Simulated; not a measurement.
# Hg4F4, r2SCAN: a self-consistent calculation at fixed positions

Program: an electronic-structure code (development build), plane waves with its own PAW datasets. The cell is disordered. It was generated, and needn't be a real material.

## Input

Lengths are in Å, energies in eV and positions fractional. Keys for the starting density, mixing and convergence are left out.

```yaml
crystal:
  lattice:
    - [5.189557, 0.739089, -0.388567]
    - [-0.470295, 5.468315, 0.571493]
    - [-1.697479, -0.523309, 5.525187]
  atoms:
    - { symbol: Hg, position: [0.995449, 0.743576, 0.374475] }
    - { symbol: Hg, position: [0.773058, 0.842252, 0.799897] }
    - { symbol: Hg, position: [0.284971, 0.226653, 0.540235] }
    - { symbol: Hg, position: [0.37829, 0.991578, 0.079596] }
    - { symbol: F, position: [0.664037, 0.490227, 0.506068] }
    - { symbol: F, position: [0.774927, 0.149283, 0.450507] }
    - { symbol: F, position: [0.129526, 0.47537, 0.860666] }
    - { symbol: F, position: [0.541631, 0.477161, 0.922529] }
kpoints:
  mp_grid: { grid: [4, 3, 4], shift: [0.5, 0.0, 0.0] }
magnetization:
  spin_polarized: false
scf:
  occupations: { method: fermi_dirac }
  lower_state_search: "off"
hamiltonian:
  pseudopotentials: { kind: paw }
  xc: r2scan
basis:
  ecutwfc: 500
```

## Result

- Free energy: -58543.4942 eV per cell, -7317.9368 eV per atom (its zero depends on the PAW datasets)
- Energy extrapolated to zero smearing: -58543.4277 eV per cell
- Valence electrons: 108
- k-points at the start of the run: 24
- Spin: not polarised

Electrons near each atom are the smooth valence density's integral over a sphere (radii in Å: Hg 1.40, F 0.96). The spheres may overlap, only waves up to 11 Å⁻¹ are summed, and the values aren't ionic charges.

| Atom | Electrons |
|---|---|
| Hg 1 | 18.37 |
| Hg 2 | 18.30 |
| Hg 3 | 18.30 |
| Hg 4 | 18.36 |
| F 5 | 6.59 |
| F 6 | 6.61 |
| F 7 | 6.57 |
| F 8 | 6.57 |

Long-wave Fourier components of the smooth valence density, as its integral over the cell times exp(-iG·r), in electrons:

| h k l | d, Å | Re | Im |
|---|---|---|---|
| 0 1 0 | 5.503 | 12.3 | 7.62 |
| 0 0 1 | 5.379 | -10.9 | 6.54 |
| 1 0 0 | 4.869 | -0.80 | -1.74 |
| 1 0 -1 | 4.556 | -5.95 | 1.37 |
| 0 1 1 | 3.959 | 9.76 | 4.79 |
| 1 1 0 | 3.770 | -26.2 | 15.2 |
| 0 1 -1 | 3.744 | 4.57 | 18.8 |
| 1 -1 0 | 3.535 | 15.6 | -20.9 |
| 1 1 -1 | 3.533 | 1.88 | -2.36 |
| 1 -1 -1 | 3.487 | 5.78 | -10.8 |
| 1 0 1 | 3.082 | -23.0 | -6.85 |
| 1 0 -2 | 2.848 | 5.90 | -35.5 |
| 1 1 1 | 2.777 | -7.90 | -19.5 |
| 0 2 0 | 2.752 | -1.97 | 6.31 |

This state isn't known to be the ground state.
